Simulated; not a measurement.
# Fe4Cl4O4, r2SCAN +U: a self-consistent calculation at fixed positions

Program: an electronic-structure code (development build), plane waves with its own PAW datasets. The cell matches entry 2106381 of the Crystallography Open Database, at 1.049 times its volume per atom.

## Input

Lengths are in Å, energies in eV and positions fractional. Keys for the starting density, mixing and convergence are left out.

```yaml
crystal:
  lattice:
    - [7.68096965, 0.0, 0.0]
    - [0.0, 8.0436821, 0.0]
    - [0.0, 0.0, 3.35483621]
  atoms:
    - { symbol: Fe, position: [0.125, 0.11568, 0.75], spin: 4.0 }
    - { symbol: Fe, position: [0.625, 0.11568, 0.75], spin: -4.0 }
    - { symbol: Fe, position: [0.375, 0.88432, 0.25], spin: 4.0 }
    - { symbol: Fe, position: [0.875, 0.88432, 0.25], spin: -4.0 }
    - { symbol: Cl, position: [0.125, 0.33003, 0.25] }
    - { symbol: Cl, position: [0.625, 0.33003, 0.25] }
    - { symbol: Cl, position: [0.375, 0.66997, 0.75] }
    - { symbol: Cl, position: [0.875, 0.66997, 0.75] }
    - { symbol: O, position: [0.125, 0.95168, 0.25] }
    - { symbol: O, position: [0.625, 0.95168, 0.25] }
    - { symbol: O, position: [0.375, 0.04832, 0.75] }
    - { symbol: O, position: [0.875, 0.04832, 0.75] }
kpoints:
  mp_grid: { grid: [3, 3, 5], shift: [0.5, 0.5, 0.0] }
magnetization:
  spin_polarized: true
scf:
  occupations: { method: fermi_dirac }
hamiltonian:
  pseudopotentials: { kind: paw }
  xc: r2scan
  hubbard:
    projectors: all-electron-ortho-atomic
    sites: [{ species: Fe, l: d, u_eff: 4.32 }]
basis:
  ecutwfc: 500
```

## Result

- Free energy: -24552.5216 eV per cell, -2046.0435 eV per atom (its zero depends on the PAW datasets)
- Energy extrapolated to zero smearing: -24552.5216 eV per cell
- Valence electrons: 116
- k-points at the start of the run: 15
- Spin: collinear
- Total spin moment of the cell: about 0.0 μB

Electrons near each atom are the smooth valence density's integral over a sphere (radii in Å: Fe 1.40, Cl 1.28, O 0.95). The spheres may overlap, only waves up to 11 Å⁻¹ are summed, and the values aren't ionic charges. The spin moments are the program's own, from other spheres that don't overlap.

| Atom | Electrons | Spin moment, μB |
|---|---|---|
| Fe 1 | 15.33 | 3.98 |
| Fe 2 | 15.33 | -3.98 |
| Fe 3 | 15.33 | 3.98 |
| Fe 4 | 15.33 | -3.98 |
| Cl 5 | 6.25 | 0.16 |
| Cl 6 | 6.25 | -0.16 |
| Cl 7 | 6.25 | 0.16 |
| Cl 8 | 6.25 | -0.16 |
| O 9 | 5.76 | 0.17 |
| O 10 | 5.76 | -0.17 |
| O 11 | 5.76 | 0.17 |
| O 12 | 5.76 | -0.17 |

Long-wave Fourier components of the smooth valence density, as its integral over the cell times exp(-iG·r), in electrons:

| h k l | d, Å | Re | Im |
|---|---|---|---|
| 0 1 0 | 8.044 | 54.3 | 0.00 |
| 0 2 0 | 4.022 | 12.6 | 0.00 |
| 2 1 0 | 3.466 | -40.4 | 0.00 |
| 2 -1 0 | 3.466 | 40.4 | 0.00 |
| 0 1 1 | 3.096 | 22.4 | 0.00 |
| 0 1 -1 | 3.096 | -22.4 | 0.00 |
| 2 2 0 | 2.777 | -22.1 | 0.00 |
| 2 -2 0 | 2.777 | 22.2 | 0.00 |
| 0 3 0 | 2.681 | -1.85 | 0.00 |
| 0 2 1 | 2.576 | 58.6 | 0.00 |
| 0 2 -1 | 2.576 | -58.6 | 0.00 |
| 2 0 1 | 2.527 | 13.7 | 0.00 |
| 2 0 -1 | 2.527 | -13.7 | 0.00 |
| 2 1 1 | 2.410 | 18.9 | 0.00 |

This state isn't known to be the ground state.
